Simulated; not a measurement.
# Be18O17, r2SCAN: a self-consistent calculation at fixed positions

Program: an electronic-structure code (development build), plane waves with its own PAW datasets. The cell is a crystal's, with a point defect. It was generated, and needn't be a real material.

## Input

Lengths are in Å, energies in eV and positions fractional. Keys for the starting density, mixing and convergence are left out.

```yaml
crystal:
  lattice:
    - [8.19827328, 0.0, 0.0]
    - [-4.09913664, 7.09991293, 0.0]
    - [0.0, 0.0, 4.41340378]
  atoms:
    - { symbol: Be, position: [0.111111111, 0.888888889, 0.0] }
    - { symbol: Be, position: [0.111111111, 0.222222222, 0.0] }
    - { symbol: Be, position: [0.111111111, 0.555555556, 0.0], spin: 0.25 }
    - { symbol: Be, position: [0.444444444, 0.888888889, 0.0] }
    - { symbol: Be, position: [0.444444444, 0.222222222, 0.0] }
    - { symbol: Be, position: [0.444444444, 0.555555556, 0.0] }
    - { symbol: Be, position: [0.777777778, 0.888888889, 0.0] }
    - { symbol: Be, position: [0.777777778, 0.222222222, 0.0], spin: 0.25 }
    - { symbol: Be, position: [0.777777778, 0.555555556, 0.0], spin: 0.25 }
    - { symbol: Be, position: [0.222222222, 0.777777778, 0.5] }
    - { symbol: Be, position: [0.222222222, 0.111111111, 0.5] }
    - { symbol: Be, position: [0.222222222, 0.444444444, 0.5] }
    - { symbol: Be, position: [0.555555556, 0.777777778, 0.5] }
    - { symbol: Be, position: [0.555555556, 0.111111111, 0.5] }
    - { symbol: Be, position: [0.555555556, 0.444444444, 0.5] }
    - { symbol: Be, position: [0.888888889, 0.777777778, 0.5] }
    - { symbol: Be, position: [0.888888889, 0.111111111, 0.5] }
    - { symbol: Be, position: [0.888888889, 0.444444444, 0.5], spin: 0.25 }
    - { symbol: O, position: [0.111111111, 0.888888889, 0.379] }
    - { symbol: O, position: [0.111111111, 0.222222222, 0.379] }
    - { symbol: O, position: [0.111111111, 0.555555556, 0.379] }
    - { symbol: O, position: [0.444444444, 0.888888889, 0.379] }
    - { symbol: O, position: [0.444444444, 0.222222222, 0.379] }
    - { symbol: O, position: [0.444444444, 0.555555556, 0.379] }
    - { symbol: O, position: [0.777777778, 0.888888889, 0.379] }
    - { symbol: O, position: [0.777777778, 0.222222222, 0.379] }
    - { symbol: O, position: [0.777777778, 0.555555556, 0.379] }
    - { symbol: O, position: [0.222222222, 0.777777778, 0.879] }
    - { symbol: O, position: [0.222222222, 0.111111111, 0.879] }
    - { symbol: O, position: [0.222222222, 0.444444444, 0.879] }
    - { symbol: O, position: [0.555555556, 0.777777778, 0.879] }
    - { symbol: O, position: [0.555555556, 0.111111111, 0.879] }
    - { symbol: O, position: [0.555555556, 0.444444444, 0.879] }
    - { symbol: O, position: [0.888888889, 0.777777778, 0.879] }
    - { symbol: O, position: [0.888888889, 0.111111111, 0.879] }
kpoints:
  mp_grid: { grid: [3, 3, 4], shift: [0.0, 0.0, 0.0] }
magnetization:
  spin_polarized: true
scf:
  occupations: { method: fermi_dirac, width: 0.0808 }
hamiltonian:
  pseudopotentials: { kind: paw }
  xc: r2scan
basis:
  ecutwfc: 500
total_charge: 1
```

## Result

- Free energy: -11408.1736 eV per cell, -325.9478 eV per atom (its zero depends on the PAW datasets)
- Energy extrapolated to zero smearing: -11408.1736 eV per cell
- Valence electrons: 137
- k-points at the start of the run: 10
- Spin: collinear
- Total spin moment of the cell: about 1.0 μB

Electrons near each atom are the smooth valence density's integral over a sphere (radii in Å: Be 1.31, O 0.95). The spheres may overlap, only waves up to 11 Å⁻¹ are summed, and the values aren't ionic charges. The spin moments are the program's own, from other spheres that don't overlap.

| Atom | Electrons | Spin moment, μB |
|---|---|---|
| Be 1 | 4.14 | 0.00 |
| Be 2 | 4.14 | 0.00 |
| Be 3 | 3.39 | 0.03 |
| Be 4 | 4.12 | 0.00 |
| Be 5 | 4.14 | 0.00 |
| Be 6 | 4.12 | 0.00 |
| Be 7 | 4.12 | 0.00 |
| Be 8 | 3.39 | 0.03 |
| Be 9 | 3.39 | 0.03 |
| Be 10 | 4.14 | 0.00 |
| Be 11 | 4.13 | 0.00 |
| Be 12 | 4.14 | 0.00 |
| Be 13 | 4.14 | 0.00 |
| Be 14 | 4.14 | 0.00 |
| Be 15 | 4.14 | 0.00 |
| Be 16 | 4.14 | 0.00 |
| Be 17 | 4.14 | 0.00 |
| Be 18 | 3.43 | 0.03 |
| O 19 | 5.94 | 0.00 |
| O 20 | 5.94 | 0.00 |
| O 21 | 5.92 | 0.03 |
| O 22 | 5.94 | 0.00 |
| O 23 | 5.94 | 0.00 |
| O 24 | 5.94 | 0.00 |
| O 25 | 5.94 | 0.00 |
| O 26 | 5.92 | 0.03 |
| O 27 | 5.92 | 0.03 |
| O 28 | 5.93 | 0.02 |
| O 29 | 5.94 | 0.00 |
| O 30 | 5.93 | 0.02 |
| O 31 | 5.94 | 0.00 |
| O 32 | 5.93 | 0.02 |
| O 33 | 5.93 | 0.02 |
| O 34 | 5.93 | 0.02 |
| O 35 | 5.93 | 0.02 |

Long-wave Fourier components of the smooth valence density, as its integral over the cell times exp(-iG·r), in electrons:

| h k l | d, Å | Re | Im |
|---|---|---|---|
| 1 0 0 | 7.100 | -4.54 | -3.83 |
| 1 -1 0 | 7.100 | 5.59 | 2.02 |
| 0 1 0 | 7.100 | 5.59 | 2.02 |
| 0 0 1 | 4.413 | -4.00 | -3.78 |
| 1 1 0 | 4.099 | 2.64 | 4.57 |
| 1 -2 0 | 4.099 | -5.28 | 0.00 |
| 2 -1 0 | 4.099 | 2.64 | 4.57 |
| 0 1 1 | 3.748 | 2.27 | 4.58 |
| 0 1 -1 | 3.748 | 4.70 | -2.03 |
| 1 0 1 | 3.748 | -0.59 | -5.08 |
| 1 0 -1 | 3.748 | -5.10 | 0.33 |
| 1 -1 1 | 3.748 | 2.27 | 4.58 |
| 1 -1 -1 | 3.748 | 4.70 | -2.03 |
| 2 0 0 | 3.550 | -0.76 | -5.03 |

This state isn't known to be the ground state.
